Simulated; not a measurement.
# MnSn2Te4, r2SCAN with spin-orbit coupling: a self-consistent calculation at fixed positions

Program: an electronic-structure code (development build), plane waves with its own PAW datasets. The cell is a known structure type with other elements put in, then strained and with its atoms displaced. It was generated, and needn't be a real material.

## Input

Lengths are in Å, energies in eV and positions fractional. Keys for the starting density, mixing and convergence are left out.

```yaml
crystal:
  lattice:
    - [2.250705, 3.797144, 0.074356]
    - [-2.015708, 3.661469, 0.097673]
    - [-0.151705, -2.173672, 13.587069]
  atoms:
    - { symbol: Mn, position: [0.026289, 0.011523, 0.006231] }
    - { symbol: Sn, position: [0.463349, 0.363106, 0.305888] }
    - { symbol: Sn, position: [0.644738, 0.619586, 0.706451] }
    - { symbol: Te, position: [0.13856, 0.129717, 0.392861] }
    - { symbol: Te, position: [0.837257, 0.900251, 0.595248] }
    - { symbol: Te, position: [0.312959, 0.28687, 0.877092] }
    - { symbol: Te, position: [0.725086, 0.664017, 0.136412] }
kpoints:
  mp_grid: { grid: [5, 5, 2], shift: [0.0, 0.5, 0.5] }
magnetization:
  noncollinear: true
  spin_orbit: true
scf:
  occupations: { method: cold, width: 0.246 }
hamiltonian:
  pseudopotentials: { kind: paw_fr }
  xc: r2scan
basis:
  ecutwfc: 500
```

## Result

- Free energy: -43890.0836 eV per cell, -6270.0119 eV per atom (its zero depends on the PAW datasets)
- Energy extrapolated to zero smearing: -43890.0905 eV per cell
- Valence electrons: 107
- k-points at the start of the run: 25
- Spin: spinor wavefunctions, with every site's spin moment under 0.01 μB

Electrons near each atom are the smooth valence density's integral over a sphere (radii in Å: Mn 1.40, Sn 1.40, Te 1.40). The spheres may overlap, only waves up to 11 Å⁻¹ are summed, and the values aren't ionic charges.

| Atom | Electrons |
|---|---|
| Mn 1 | 13.82 |
| Sn 2 | 12.27 |
| Sn 3 | 12.22 |
| Te 4 | 14.25 |
| Te 5 | 14.23 |
| Te 6 | 13.98 |
| Te 7 | 13.99 |

Long-wave Fourier components of the smooth valence density, as its integral over the cell times exp(-iG·r), in electrons:

| h k l | d, Å | Re | Im |
|---|---|---|---|
| 0 0 1 | 13.633 | 2.72 | -2.07 |
| 0 0 2 | 6.816 | 0.57 | 1.16 |
| 0 0 3 | 4.544 | 18.6 | -0.06 |
| 1 0 0 | 3.791 | 3.19 | 5.14 |
| 1 0 -1 | 3.731 | 6.24 | -4.26 |
| 1 1 0 | 3.691 | -4.67 | -4.34 |
| 1 1 -1 | 3.690 | 5.75 | 1.27 |
| 0 1 0 | 3.596 | 6.63 | -4.31 |
| 1 0 1 | 3.578 | -2.84 | -4.64 |
| 0 1 -1 | 3.525 | 3.78 | -2.16 |
| 1 1 1 | 3.448 | -5.79 | -8.17 |
| 1 1 -2 | 3.445 | 11.4 | 0.20 |
| 1 0 -2 | 3.432 | -14.8 | -2.06 |
| 0 1 1 | 3.431 | -9.73 | 0.77 |

A later search on this cell and these settings reached a lower state, so the state above isn't the ground state.
